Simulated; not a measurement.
# O6Ge6Li, r2SCAN: a self-consistent calculation at fixed positions

Program: an electronic-structure code (development build), plane waves with its own PAW datasets. The cell is a known structure type with other elements put in, at an estimated volume, with no exact symmetry. It was generated, and needn't be a real material.

## Input

Lengths are in Å, energies in eV and positions fractional. Keys for the starting density, mixing and convergence are left out.

```yaml
crystal:
  lattice:
    - [4.75567723, 0.00874656, -0.0022542]
    - [-2.37026436, 4.1788227, 0.02215152]
    - [-0.00345133, 0.03716989, 7.29373262]
  atoms:
    - { symbol: O, position: [0.480556, 0.980407, 0.277942] }
    - { symbol: O, position: [0.47156, 0.494891, 0.281322] }
    - { symbol: O, position: [0.982978, 0.455668, 0.237363] }
    - { symbol: O, position: [0.999924, 0.518081, 0.743841] }
    - { symbol: O, position: [0.503918, 0.458664, 0.750645] }
    - { symbol: O, position: [0.500973, 0.005495, 0.734592] }
    - { symbol: Ge, position: [0.985763, 0.006661, 0.360787] }
    - { symbol: Ge, position: [0.983463, 0.006447, 0.661377] }
    - { symbol: Ge, position: [0.344678, 0.650337, 0.479672] }
    - { symbol: Ge, position: [0.673651, 0.358157, 0.488664] }
    - { symbol: Li, position: [0.008042, 0.014098, 0.002048] }
    - { symbol: Ge, position: [0.319327, 0.644178, 0.005026] }
    - { symbol: Ge, position: [0.743954, 0.346474, 0.971034] }
kpoints:
  mp_grid: { grid: [4, 4, 3], shift: [0.0, 0.5, 0.5] }
magnetization:
  spin_polarized: false
scf:
  occupations: { method: fermi_dirac }
  lower_state_search: "off"
hamiltonian:
  pseudopotentials: { kind: paw }
  xc: r2scan
basis:
  ecutwfc: 500
```

## Result

- Free energy: -29413.9533 eV per cell, -2262.6118 eV per atom (its zero depends on the PAW datasets)
- Energy extrapolated to zero smearing: -29413.8317 eV per cell
- Valence electrons: 123
- k-points at the start of the run: 24
- Spin: not polarised

Electrons near each atom are the smooth valence density's integral over a sphere (radii in Å: O 0.95, Ge 1.40, Li 1.40). The spheres may overlap, only waves up to 11 Å⁻¹ are summed, and the values aren't ionic charges.

| Atom | Electrons |
|---|---|
| O 1 | 5.60 |
| O 2 | 5.70 |
| O 3 | 5.61 |
| O 4 | 5.62 |
| O 5 | 5.56 |
| O 6 | 5.53 |
| Ge 7 | 13.03 |
| Ge 8 | 12.98 |
| Ge 9 | 13.40 |
| Ge 10 | 13.05 |
| Li 11 | 2.86 |
| Ge 12 | 12.83 |
| Ge 13 | 13.12 |

Long-wave Fourier components of the smooth valence density, as its integral over the cell times exp(-iG·r), in electrons:

| h k l | d, Å | Re | Im |
|---|---|---|---|
| 0 0 1 | 7.293 | -14.9 | 0.59 |
| 0 1 0 | 4.183 | -12.3 | -2.99 |
| 1 0 0 | 4.141 | -2.34 | 2.92 |
| 1 -1 0 | 4.128 | -8.45 | 6.15 |
| 0 0 2 | 3.647 | 7.64 | 9.61 |
| 0 1 1 | 3.644 | -8.30 | 0.73 |
| 0 1 -1 | 3.613 | -12.8 | -1.63 |
| 1 0 1 | 3.607 | -5.91 | 0.98 |
| 1 -1 -1 | 3.601 | -20.6 | 1.30 |
| 1 0 -1 | 3.595 | 1.80 | -2.56 |
| 1 -1 1 | 3.583 | -10.0 | 1.37 |
| 0 1 2 | 2.763 | -15.3 | -1.08 |
| 1 0 2 | 2.742 | -11.8 | -3.24 |
| 1 -1 -2 | 2.741 | -14.4 | 3.75 |

This state isn't known to be the ground state.
